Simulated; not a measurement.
# Cu2Al2S4, r2SCAN: a self-consistent calculation at fixed positions

Program: an electronic-structure code (development build), plane waves with its own PAW datasets. The cell matches entry 9009930 of the Crystallography Open Database, at 1.027 times its volume per atom.

## Input

Lengths are in Å, energies in eV and positions fractional. Keys for the starting density, mixing and convergence are left out.

```yaml
crystal:
  lattice:
    - [-2.69036488, 2.69036488, 5.26814361]
    - [2.69036488, -2.69036488, 5.26814361]
    - [2.69036488, 2.69036488, -5.26814361]
  atoms:
    - { symbol: Cu, position: [0.0, 0.0, 0.0] }
    - { symbol: Cu, position: [0.75, 0.25, 0.5] }
    - { symbol: Al, position: [0.5, 0.5, 0.0] }
    - { symbol: Al, position: [0.25, 0.75, 0.5] }
    - { symbol: S, position: [0.375, 0.393, 0.518] }
    - { symbol: S, position: [0.607, 0.125, 0.982] }
    - { symbol: S, position: [0.875, 0.857, 0.482] }
    - { symbol: S, position: [0.143, 0.625, 0.018] }
kpoints:
  mp_grid: { grid: [4, 4, 5], shift: [0.0, 0.0, 0.0] }
magnetization:
  spin_polarized: true
scf:
  occupations: { method: tetrahedron }
hamiltonian:
  pseudopotentials: { kind: paw }
  xc: r2scan
basis:
  ecutwfc: 500
```

## Result

- Free energy: -17974.2233 eV per cell, -2246.7779 eV per atom (its zero depends on the PAW datasets)
- Valence electrons: 68
- k-points at the start of the run: 27
- Spin: collinear, with every site's spin moment under 0.01 μB

Electrons near each atom are the smooth valence density's integral over a sphere (radii in Å: Cu 1.40, Al 1.40, S 1.32). The spheres may overlap, only waves up to 11 Å⁻¹ are summed, and the values aren't ionic charges.

| Atom | Electrons |
|---|---|
| Cu 1 | 18.60 |
| Cu 2 | 18.60 |
| Al 3 | 2.49 |
| Al 4 | 2.49 |
| S 5 | 5.55 |
| S 6 | 5.55 |
| S 7 | 5.55 |
| S 8 | 5.55 |

Long-wave Fourier components of the smooth valence density, as its integral over the cell times exp(-iG·r), in electrons:

| h k l | d, Å | Re | Im |
|---|---|---|---|
| 0 1 0 | 4.792 | 14.8 | -14.8 |
| 0 1 -1 | 4.792 | 14.8 | 14.8 |
| 1 0 0 | 4.792 | 14.8 | 14.8 |
| 1 0 -1 | 4.792 | 14.8 | -14.8 |
| 0 2 -1 | 3.084 | 30.5 | -11.1 |
| 1 1 0 | 3.084 | 30.5 | 11.1 |
| 1 1 -2 | 3.084 | 30.5 | 11.1 |
| 2 0 -1 | 3.084 | 30.5 | -11.1 |
| 1 2 -2 | 2.941 | 14.5 | -14.5 |
| 1 2 -1 | 2.941 | 14.5 | 14.5 |
| 2 1 -2 | 2.941 | 14.5 | 14.5 |
| 2 1 -1 | 2.941 | 14.5 | -14.5 |
| 1 -1 1 | 2.690 | 19.8 | 0.00 |
| 1 -1 -1 | 2.690 | 19.8 | 0.00 |

This state isn't known to be the ground state.
